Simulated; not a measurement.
# Cs3GaF6, PBE: a self-consistent calculation at fixed positions

Program: an electronic-structure code (development build), plane waves with its own PAW datasets. The cell is strained, with displaced atoms. It was generated, and needn't be a real material.

## Input

Lengths are in Å, energies in eV and positions fractional. Keys for the starting density, mixing and convergence are left out.

```yaml
crystal:
  lattice:
    - [0.002894, 4.700417, 4.695022]
    - [4.698571, 0.003371, 4.694545]
    - [4.696437, 4.697806, 0.005505]
  atoms:
    - { symbol: Cs, position: [0.755719, 0.765067, 0.751498] }
    - { symbol: Cs, position: [0.264246, 0.264294, 0.240216] }
    - { symbol: Cs, position: [0.0125, 0.988909, 0.004975] }
    - { symbol: Ga, position: [0.498257, 0.502446, 0.507311] }
    - { symbol: F, position: [0.288475, 0.714032, 0.688977] }
    - { symbol: F, position: [0.703602, 0.283806, 0.719525] }
    - { symbol: F, position: [0.698982, 0.305337, 0.293522] }
    - { symbol: F, position: [0.287533, 0.731515, 0.299664] }
    - { symbol: F, position: [0.721304, 0.711512, 0.285842] }
    - { symbol: F, position: [0.341783, 0.281227, 0.685574] }
kpoints:
  mp_grid: { grid: [4, 4, 4], shift: [0.0, 0.0, 0.0] }
magnetization:
  spin_polarized: false
scf:
  occupations: { method: fermi_dirac, width: 0.0115 }
  lower_state_search: "off"
hamiltonian:
  pseudopotentials: { kind: paw }
  xc: pbe
basis:
  ecutwfc: 420
```

## Result

- Free energy: -25656.1492 eV per cell, -2565.6149 eV per atom (its zero depends on the PAW datasets)
- Energy extrapolated to zero smearing: -25656.1492 eV per cell
- Valence electrons: 82
- k-points at the start of the run: 36
- Spin: not polarised

Electrons near each atom are the smooth valence density's integral over a sphere (radii in Å: Cs 1.40, Ga 1.40, F 0.96). The spheres may overlap, only waves up to 11 Å⁻¹ are summed, and the values aren't ionic charges.

| Atom | Electrons |
|---|---|
| Cs 1 | 6.68 |
| Cs 2 | 6.68 |
| Cs 3 | 6.76 |
| Ga 4 | 13.22 |
| F 5 | 6.73 |
| F 6 | 6.70 |
| F 7 | 6.71 |
| F 8 | 6.71 |
| F 9 | 6.69 |
| F 10 | 6.76 |

Long-wave Fourier components of the smooth valence density, as its integral over the cell times exp(-iG·r), in electrons:

| h k l | d, Å | Re | Im |
|---|---|---|---|
| 1 1 1 | 5.426 | -17.6 | 0.86 |
| 1 0 0 | 5.422 | -17.2 | 0.19 |
| 0 1 0 | 5.421 | -13.7 | 0.86 |
| 0 0 1 | 5.418 | -16.1 | -0.12 |
| 1 0 1 | 4.697 | 19.6 | -0.39 |
| 0 1 1 | 4.696 | 20.3 | 0.41 |
| 1 1 0 | 4.692 | 20.7 | 2.91 |
| 2 1 1 | 3.322 | 13.3 | 1.75 |
| 1 1 2 | 3.321 | 13.1 | -1.30 |
| 1 2 1 | 3.321 | 11.7 | -2.66 |
| 1 -1 0 | 3.321 | 11.0 | -4.40 |
| 0 1 -1 | 3.318 | 11.0 | -1.02 |
| 1 0 -1 | 3.317 | 13.6 | 3.43 |
| 2 1 2 | 2.834 | -5.27 | -0.42 |

This state isn't known to be the ground state.
